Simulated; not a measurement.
# AsCa3, a composed functional: a self-consistent calculation at fixed positions

Program: an electronic-structure code (development build), plane waves with its own PAW datasets. The cell is a known structure type with other elements put in, at an estimated volume. It was generated, and needn't be a real material.

## Input

Lengths are in Å, energies in eV and positions fractional. Keys for the starting density, mixing and convergence are left out.

```yaml
crystal:
  lattice:
    - [4.775867, 0.0, 0.0]
    - [0.0, 4.775867, 0.0]
    - [0.0, 0.0, 4.775867]
  atoms:
    - { symbol: As, position: [0.0, 0.0, 0.0] }
    - { symbol: Ca, position: [0.0, 0.5, 0.5] }
    - { symbol: Ca, position: [0.5, 0.0, 0.5] }
    - { symbol: Ca, position: [0.5, 0.5, 0.0] }
kpoints:
  mp_grid: { grid: [2, 2, 2], shift: [0, 0, 0] }
magnetization:
  spin_polarized: false
scf:
  occupations: { method: fermi_dirac }
hamiltonian:
  pseudopotentials: { kind: paw }
  xc:
    exchange: pbe
    correlation: pbe
    exx: [{ coeff: 0.188, omega: 0.754 }, { coeff: 0.138 }]
basis:
  ecutwfc: 420
```

## Result

The hybrid ran on the mesh above. Its free energy and density were then corrected to a 4×4×4 mesh, by adding the change that a PBE run showed between the two meshes.

- Free energy: -10311.2936 eV per cell, -2577.8234 eV per atom (its zero depends on the PAW datasets)
- Valence electrons: 45
- k-points at the start of the run: 4
- Spin: not polarised

Electrons near each atom are the smooth valence density's integral over a sphere (radii in Å: As 1.40, Ca 1.40). The spheres may overlap, only waves up to 11 Å⁻¹ are summed, and the values aren't ionic charges.

| Atom | Electrons |
|---|---|
| As 1 | 13.93 |
| Ca 2 | 8.48 |
| Ca 3 | 8.48 |
| Ca 4 | 8.48 |

Long-wave Fourier components of the smooth valence density, as its integral over the cell times exp(-iG·r), in electrons:

| h k l | d, Å | Re | Im |
|---|---|---|---|
| 0 0 1 | 4.776 | 5.04 | 0.00 |
| 0 1 0 | 4.776 | 5.04 | 0.00 |
| 1 0 0 | 4.776 | 5.04 | 0.00 |
| 0 1 1 | 3.377 | 4.90 | 0.00 |
| 0 1 -1 | 3.377 | 4.90 | 0.00 |
| 1 0 1 | 3.377 | 4.90 | 0.00 |
| 1 0 -1 | 3.377 | 4.90 | 0.00 |
| 1 1 0 | 3.377 | 4.90 | 0.00 |
| 1 -1 0 | 3.377 | 4.90 | 0.00 |
| 1 1 1 | 2.757 | 24.9 | 0.00 |
| 1 1 -1 | 2.757 | 24.9 | 0.00 |
| 1 -1 1 | 2.757 | 24.9 | 0.00 |
| 1 -1 -1 | 2.757 | 24.9 | 0.00 |
| 0 0 2 | 2.388 | 22.0 | 0.00 |

This state isn't known to be the ground state.
